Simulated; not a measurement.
# Mg2O2, a composed functional: a self-consistent calculation at fixed positions

Program: an electronic-structure code (development build), plane waves with its own PAW datasets. The cell is strained, with displaced atoms. It was generated, and needn't be a real material.

## Input

Lengths are in Å, energies in eV and positions fractional. Keys for the starting density, mixing and convergence are left out.

```yaml
crystal:
  lattice:
    - [-2.106316, 0.031452, 2.145306]
    - [2.117883, -0.022741, 2.156872]
    - [-0.054194, 4.155947, 0.008711]
  atoms:
    - { symbol: Mg, position: [0.99763, 0.00598, 0.003302] }
    - { symbol: Mg, position: [0.494884, 0.493319, 0.507389] }
    - { symbol: O, position: [0.990259, 0.008605, 0.504255] }
    - { symbol: O, position: [0.502805, 0.510148, 0.992177] }
kpoints:
  mp_grid: { grid: [6, 6, 4], shift: [0.0, 0.0, 0.0] }
magnetization:
  spin_polarized: false
scf:
  occupations: { method: tetrahedron }
  lower_state_search: "off"
hamiltonian:
  pseudopotentials: { kind: paw }
  xc: { exchange: rpw86, correlation: vwn5 }
basis:
  ecutwfc: 420
```

## Result

- Free energy: -5061.0193 eV per cell, -1265.2548 eV per atom (its zero depends on the PAW datasets)
- Valence electrons: 32
- k-points at the start of the run: 76
- Spin: not polarised

Electrons near each atom are the smooth valence density's integral over a sphere (radii in Å: Mg 1.40, O 0.95). The spheres may overlap, only waves up to 11 Å⁻¹ are summed, and the values aren't ionic charges.

| Atom | Electrons |
|---|---|
| Mg 1 | 9.66 |
| Mg 2 | 9.68 |
| O 3 | 5.85 |
| O 4 | 5.85 |

Long-wave Fourier components of the smooth valence density, as its integral over the cell times exp(-iG·r), in electrons:

| h k l | d, Å | Re | Im |
|---|---|---|---|
| 0 0 1 | 4.155 | 0.00 | 0.62 |
| 0 1 0 | 3.022 | 0.00 | -0.53 |
| 1 0 0 | 3.006 | -0.01 | 0.25 |
| 0 1 -1 | 2.462 | 5.04 | 1.03 |
| 1 0 1 | 2.460 | 5.05 | -0.40 |
| 0 1 1 | 2.426 | 5.07 | -0.03 |
| 1 0 -1 | 2.411 | 5.08 | 0.66 |
| 1 1 0 | 2.151 | 19.0 | 0.05 |
| 1 -1 0 | 2.111 | 18.6 | 0.80 |
| 0 0 2 | 2.077 | 18.3 | -0.64 |
| 1 1 1 | 1.913 | 0.00 | -0.43 |
| 1 1 -1 | 1.907 | 0.02 | -1.16 |
| 1 -1 1 | 1.902 | 0.00 | 0.51 |
| 1 -1 -1 | 1.863 | 0.02 | -0.21 |

This state isn't known to be the ground state.
